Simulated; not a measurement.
# LuRu2Si2, revPBE with spin-orbit coupling: a self-consistent calculation at fixed positions

Program: an electronic-structure code (development build), plane waves with its own PAW datasets. The cell is strained, with displaced atoms. It was generated, and needn't be a real material.

## Input

Lengths are in Å, energies in eV and positions fractional. Keys for the starting density, mixing and convergence are left out.

```yaml
crystal:
  lattice:
    - [-0.032894, 4.038746, 0.052787]
    - [4.16443, -0.032894, -0.13255]
    - [2.216752, 1.942798, -4.718163]
  atoms:
    - { symbol: Lu, position: [0.00347, 0.988297, 0.994618] }
    - { symbol: Ru, position: [0.739245, 0.252603, 0.499335], spin: 2, spin_axis: [0.39847, 0.34922, -0.8481] }
    - { symbol: Ru, position: [0.258501, 0.742403, 0.498834], spin: 2, spin_axis: [0.39847, 0.34922, -0.8481] }
    - { symbol: Si, position: [0.289738, 0.27297, 0.446008] }
    - { symbol: Si, position: [0.709973, 0.740034, 0.552804] }
kpoints:
  mp_grid: { grid: [5, 5, 4], shift: [0.5, 0.0, 0.0] }
magnetization:
  noncollinear: true
  spin_orbit: true
scf:
  occupations: { method: fermi_dirac }
hamiltonian:
  pseudopotentials: { kind: paw_fr }
  xc: revpbe
basis:
  ecutwfc: 420
```

## Result

- Free energy: -27799.3199 eV per cell, -5559.8640 eV per atom (its zero depends on the PAW datasets)
- Energy extrapolated to zero smearing: -27799.2585 eV per cell
- Valence electrons: 65
- k-points at the start of the run: 100
- Spin: spinor wavefunctions, with every site's spin moment under 0.01 μB

Electrons near each atom are the smooth valence density's integral over a sphere (radii in Å: Lu 1.40, Ru 1.40, Si 1.40). The spheres may overlap, only waves up to 11 Å⁻¹ are summed, and the values aren't ionic charges.

| Atom | Electrons |
|---|---|
| Lu 1 | 22.96 |
| Ru 2 | 16.49 |
| Ru 3 | 16.47 |
| Si 4 | 5.92 |
| Si 5 | 5.91 |

Long-wave Fourier components of the smooth valence density, as its integral over the cell times exp(-iG·r), in electrons:

| h k l | d, Å | Re | Im |
|---|---|---|---|
| 0 0 1 | 4.670 | -9.46 | 0.55 |
| 0 1 1 | 3.892 | 19.4 | 2.15 |
| 1 0 0 | 3.740 | 16.9 | -0.43 |
| 0 1 0 | 3.711 | 18.0 | 1.40 |
| 1 0 1 | 3.672 | 20.2 | 0.25 |
| 1 -1 0 | 2.918 | -0.17 | -1.35 |
| 1 1 1 | 2.875 | -0.17 | 0.80 |
| 0 1 2 | 2.572 | 15.4 | 2.12 |
| 1 -1 -1 | 2.548 | 30.6 | -2.29 |
| 1 0 -1 | 2.496 | 16.7 | -0.85 |
| 1 1 2 | 2.478 | 29.9 | 2.41 |
| 1 0 2 | 2.436 | 14.2 | 0.68 |
| 1 1 0 | 2.420 | 29.3 | 1.19 |
| 0 1 -1 | 2.419 | 15.5 | 0.56 |

This state isn't known to be the ground state.
